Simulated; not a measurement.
# SNa3Se8, revPBE: a self-consistent calculation at fixed positions

Program: an electronic-structure code (development build), plane waves with its own PAW datasets. The cell is a known structure type with other elements put in, at an estimated volume. It was generated, and needn't be a real material.

## Input

Lengths are in Å, energies in eV and positions fractional. Keys for the starting density, mixing and convergence are left out.

```yaml
crystal:
  lattice:
    - [0.0, 6.465919, 0.0]
    - [6.465919, 0.0, 0.0]
    - [3.232959, 3.232959, -6.456502]
  atoms:
    - { symbol: S, position: [0.0, 0.0, 0.0] }
    - { symbol: Na, position: [0.75, 0.25, 0.5] }
    - { symbol: Na, position: [0.25, 0.75, 0.5] }
    - { symbol: Se, position: [0.3489, 0.3489, 0.7748] }
    - { symbol: Se, position: [0.3489, 0.8763, 0.7748] }
    - { symbol: Se, position: [0.8763, 0.8763, 0.7748] }
    - { symbol: Se, position: [0.8763, 0.3489, 0.7748] }
    - { symbol: Se, position: [0.6511, 0.1237, 0.2252] }
    - { symbol: Se, position: [0.6511, 0.6511, 0.2252] }
    - { symbol: Se, position: [0.1237, 0.6511, 0.2252] }
    - { symbol: Se, position: [0.1237, 0.1237, 0.2252] }
    - { symbol: Na, position: [0.5, 0.5, 0.0] }
kpoints:
  mp_grid: { grid: [3, 3, 3], shift: [0.0, 0.0, 0.0] }
magnetization:
  spin_polarized: false
scf:
  occupations: { method: fermi_dirac }
  lower_state_search: "off"
hamiltonian:
  pseudopotentials: { kind: paw }
  xc: revpbe
basis:
  ecutwfc: 420
```

## Result

- Free energy: -49154.6498 eV per cell, -4096.2208 eV per atom (its zero depends on the PAW datasets)
- Energy extrapolated to zero smearing: -49154.5276 eV per cell
- Valence electrons: 161
- k-points at the start of the run: 6
- Spin: not polarised

Electrons near each atom are the smooth valence density's integral over a sphere (radii in Å: S 1.32, Na 1.40, Se 1.40). The spheres may overlap, only waves up to 11 Å⁻¹ are summed, and the values aren't ionic charges.

| Atom | Electrons |
|---|---|
| S 1 | 5.25 |
| Na 2 | 8.37 |
| Na 3 | 8.37 |
| Se 4 | 14.80 |
| Se 5 | 14.80 |
| Se 6 | 14.80 |
| Se 7 | 14.80 |
| Se 8 | 14.80 |
| Se 9 | 14.80 |
| Se 10 | 14.80 |
| Se 11 | 14.80 |
| Na 12 | 8.48 |

Long-wave Fourier components of the smooth valence density, as its integral over the cell times exp(-iG·r), in electrons:

| h k l | d, Å | Re | Im |
|---|---|---|---|
| 0 0 1 | 6.457 | 14.7 | 0.00 |
| 0 1 0 | 5.782 | 4.00 | 0.00 |
| 0 1 1 | 5.782 | 4.00 | 0.00 |
| 1 0 0 | 5.782 | 4.00 | 0.00 |
| 1 0 1 | 5.782 | 4.00 | 0.00 |
| 1 1 1 | 4.572 | -2.92 | 0.00 |
| 1 -1 0 | 4.572 | -2.92 | 0.00 |
| 1 1 0 | 3.731 | 25.0 | 0.00 |
| 1 1 2 | 3.731 | 25.0 | 0.00 |
| 1 -1 1 | 3.731 | 25.0 | 0.00 |
| 1 -1 -1 | 3.731 | 25.0 | 0.00 |
| 0 1 2 | 3.583 | -8.34 | 0.00 |
| 0 1 -1 | 3.583 | -8.34 | 0.00 |
| 1 0 2 | 3.583 | -8.34 | 0.00 |

This state isn't known to be the ground state.
